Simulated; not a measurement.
# H8Cl2N4Zn, r2SCAN: a self-consistent calculation at fixed positions

Program: an electronic-structure code (development build), plane waves with its own PAW datasets. The cell is strained, with displaced atoms. It was generated, and needn't be a real material.

## Input

Lengths are in Å, energies in eV and positions fractional. Keys for the starting density, mixing and convergence are left out.

```yaml
crystal:
  lattice:
    - [4.509327, 3.931384, 0.029157]
    - [4.359304, -3.761093, -0.127338]
    - [1.134309, -0.057681, -3.864816]
  atoms:
    - { symbol: H, position: [0.325528, 0.983474, 0.457168] }
    - { symbol: H, position: [0.01048, 0.671248, 0.534227] }
    - { symbol: H, position: [0.671696, 0.000543, 0.533974] }
    - { symbol: H, position: [0.009373, 0.329856, 0.451189] }
    - { symbol: Cl, position: [0.284203, 0.286664, 0.008896] }
    - { symbol: Cl, position: [0.720091, 0.709599, 0.981192] }
    - { symbol: "N", position: [0.242765, 0.844695, 0.628136] }
    - { symbol: "N", position: [0.142998, 0.748942, 0.382243] }
    - { symbol: "N", position: [0.771608, 0.138105, 0.397053] }
    - { symbol: "N", position: [0.862513, 0.241817, 0.629944] }
    - { symbol: H, position: [0.390494, 0.725845, 0.675553] }
    - { symbol: H, position: [0.260695, 0.615934, 0.308435] }
    - { symbol: H, position: [0.617304, 0.270452, 0.325985] }
    - { symbol: H, position: [0.743769, 0.384881, 0.672284] }
    - { symbol: Zn, position: [0.012358, 0.007198, 0.00991] }
kpoints:
  mp_grid: { grid: [3, 3, 5], shift: [0.5, 0.5, 0.0] }
magnetization:
  spin_polarized: false
scf:
  occupations: { method: fermi_dirac, width: 0.0101 }
  lower_state_search: "off"
hamiltonian:
  pseudopotentials: { kind: paw }
  xc: r2scan
total_charge: 1
basis:
  ecutwfc: 500
```

## Result

- Free energy: -7167.5723 eV per cell, -477.8382 eV per atom (its zero depends on the PAW datasets)
- Energy extrapolated to zero smearing: -7167.5718 eV per cell
- Valence electrons: 53
- k-points at the start of the run: 23
- Spin: not polarised

Electrons near each atom are the smooth valence density's integral over a sphere (radii in Å: H 0.66, Cl 1.28, N 1.02, Zn 1.40). The spheres may overlap, only waves up to 11 Å⁻¹ are summed, and the values aren't ionic charges.

| Atom | Electrons |
|---|---|
| H 1 | 0.94 |
| H 2 | 1.01 |
| H 3 | 0.91 |
| H 4 | 0.79 |
| Cl 5 | 6.18 |
| Cl 6 | 6.15 |
| N 7 | 5.34 |
| N 8 | 5.43 |
| N 9 | 5.33 |
| N 10 | 5.36 |
| H 11 | 0.88 |
| H 12 | 0.94 |
| H 13 | 0.75 |
| H 14 | 0.92 |
| Zn 15 | 11.50 |

Long-wave Fourier components of the smooth valence density, as its integral over the cell times exp(-iG·r), in electrons:

| h k l | d, Å | Re | Im |
|---|---|---|---|
| 1 0 0 | 5.836 | 14.3 | -1.02 |
| 0 1 0 | 5.559 | 12.7 | -0.09 |
| 1 1 0 | 4.237 | 14.6 | -1.06 |
| 0 0 1 | 3.850 | 3.74 | 0.24 |
| 1 -1 0 | 3.842 | 4.17 | 0.37 |
| 0 1 1 | 3.556 | 3.30 | -1.02 |
| 1 0 1 | 3.499 | 2.76 | -1.46 |
| 1 1 1 | 3.386 | 0.14 | -1.69 |
| 1 0 -1 | 2.988 | 3.70 | -0.17 |
| 2 0 0 | 2.918 | -6.23 | -0.63 |
| 0 1 -1 | 2.879 | 3.42 | -0.13 |
| 0 2 0 | 2.779 | -5.87 | -1.31 |
| 1 -1 -1 | 2.777 | 22.5 | -0.21 |
| 2 1 0 | 2.694 | 13.1 | -1.52 |

This state isn't known to be the ground state.
